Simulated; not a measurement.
# SnLiMgPd, PBE: a self-consistent calculation at fixed positions

Program: an electronic-structure code (development build), plane waves with its own PAW datasets. The cell is strained, with displaced atoms. It was generated, and needn't be a real material.

## Input

Lengths are in Å, energies in eV and positions fractional. Keys for the starting density, mixing and convergence are left out.

```yaml
crystal:
  lattice:
    - [-0.065051, 3.05728, 3.037082]
    - [3.059554, -0.035873, 3.007905]
    - [3.119257, 3.087806, -0.095577]
  atoms:
    - { symbol: Sn, position: [0.924559, 0.027723, 0.089552] }
    - { symbol: Li, position: [0.718428, 0.752693, 0.728119] }
    - { symbol: Mg, position: [0.560838, 0.451342, 0.502642] }
    - { symbol: Pd, position: [0.193288, 0.267255, 0.22779] }
kpoints:
  mp_grid: { grid: [5, 5, 5], shift: [0.5, 0.0, 0.5] }
magnetization:
  spin_polarized: false
scf:
  occupations: { method: fermi_dirac }
  lower_state_search: "off"
hamiltonian:
  pseudopotentials: { kind: paw }
  xc: pbe
basis:
  ecutwfc: 420
```

## Result

- Free energy: -15125.3707 eV per cell, -3781.3427 eV per atom (its zero depends on the PAW datasets)
- Energy extrapolated to zero smearing: -15125.3507 eV per cell
- Valence electrons: 45
- k-points at the start of the run: 63
- Spin: not polarised

Electrons near each atom are the smooth valence density's integral over a sphere (radii in Å: Sn 1.40, Li 1.40, Mg 1.40, Pd 1.40). The spheres may overlap, only waves up to 11 Å⁻¹ are summed, and the values aren't ionic charges.

| Atom | Electrons |
|---|---|
| Sn 1 | 12.76 |
| Li 2 | 3.22 |
| Mg 3 | 9.46 |
| Pd 4 | 17.76 |

Long-wave Fourier components of the smooth valence density, as the integral over the cell of the density times exp(-iG·r), in electrons:

| h k l | d, Å | Re | Im |
|---|---|---|---|
| 0 0 1 | 3.644 | 1.88 | -16.1 |
| 1 0 0 | 3.596 | 5.51 | -3.16 |
| 0 1 0 | 3.552 | 0.51 | -14.9 |
| 1 1 1 | 3.497 | -2.96 | 8.41 |
| 0 1 1 | 3.120 | -0.78 | -4.23 |
| 1 0 1 | 3.090 | 2.69 | -9.91 |
| 1 1 0 | 3.068 | 1.72 | -1.38 |
| 1 0 -1 | 2.233 | 18.6 | 4.89 |
| 0 1 -1 | 2.201 | 20.9 | 1.86 |
| 1 -1 0 | 2.198 | 18.3 | 3.78 |
| 1 1 2 | 2.193 | 18.6 | -0.05 |
| 2 1 1 | 2.154 | 18.2 | 4.76 |
| 1 2 1 | 2.145 | 20.2 | 1.58 |
| 0 1 2 | 1.901 | -4.85 | -0.89 |

This state isn't known to be the ground state.
